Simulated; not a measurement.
# WCu2S4, RPBE with spin-orbit coupling: a self-consistent calculation at fixed positions

Program: an electronic-structure code (development build), plane waves with its own PAW datasets. The cell is strained, with displaced atoms. It was generated, and needn't be a real material.

## Input

Lengths are in Å, energies in eV and positions fractional. Keys for the starting density, mixing and convergence are left out.

```yaml
crystal:
  lattice:
    - [-0.052769, 5.520729, -0.01103]
    - [5.470613, -0.052769, 0.034548]
    - [2.676975, 2.744179, -4.986816]
  atoms:
    - { symbol: W, position: [0.947569, 0.99627, 0.017872] }
    - { symbol: Cu, position: [0.005682, 0.497009, 0.981104] }
    - { symbol: Cu, position: [0.503591, 0.969697, 0.989619] }
    - { symbol: S, position: [0.315845, 0.356206, 0.769233] }
    - { symbol: S, position: [0.634256, 0.112234, 0.248944] }
    - { symbol: S, position: [0.936688, 0.856403, 0.712724] }
    - { symbol: S, position: [0.11983, 0.654909, 0.224293] }
kpoints:
  mp_grid: { grid: [4, 4, 4], shift: [0.5, 0.0, 0.0] }
magnetization:
  noncollinear: true
  spin_orbit: true
scf:
  occupations: { method: gaussian, width: 0.1269 }
hamiltonian:
  pseudopotentials: { kind: paw_fr }
  xc: rpbe
basis:
  ecutwfc: 420
```

## Result

- Free energy: -27307.3232 eV per cell, -3901.0462 eV per atom (its zero depends on the PAW datasets)
- Energy extrapolated to zero smearing: -27307.3232 eV per cell
- Valence electrons: 76
- k-points at the start of the run: 32
- Spin: spinor wavefunctions, with every site's spin moment under 0.01 μB

Electrons near each atom are the smooth valence density's integral over a sphere (radii in Å: W 1.40, Cu 1.40, S 1.32). The spheres may overlap, only waves up to 11 Å⁻¹ are summed, and the values aren't ionic charges.

| Atom | Electrons |
|---|---|
| W 1 | 13.04 |
| Cu 2 | 19.24 |
| Cu 3 | 18.69 |
| S 4 | 5.63 |
| S 5 | 5.75 |
| S 6 | 5.41 |
| S 7 | 5.55 |

Long-wave Fourier components of the smooth valence density, as its integral over the cell times exp(-iG·r), in electrons:

| h k l | d, Å | Re | Im |
|---|---|---|---|
| 0 0 1 | 4.998 | 44.8 | 1.88 |
| 1 0 1 | 4.840 | 12.2 | 3.56 |
| 1 0 0 | 4.824 | 12.6 | 1.14 |
| 0 1 0 | 4.824 | 11.1 | 3.93 |
| 0 1 1 | 4.773 | 9.55 | -0.55 |
| 1 -1 0 | 3.923 | -23.2 | 5.96 |
| 1 1 1 | 3.849 | -22.1 | -4.17 |
| 1 -1 1 | 3.104 | -22.2 | 13.5 |
| 1 -1 -1 | 3.068 | -22.9 | -0.37 |
| 1 1 0 | 3.058 | -22.3 | 10.7 |
| 1 1 2 | 3.040 | -19.2 | -17.1 |
| 0 1 -1 | 2.862 | 5.66 | 4.38 |
| 1 0 2 | 2.858 | 5.96 | 1.41 |
| 1 0 -1 | 2.848 | 4.22 | 0.19 |

This state isn't known to be the ground state.
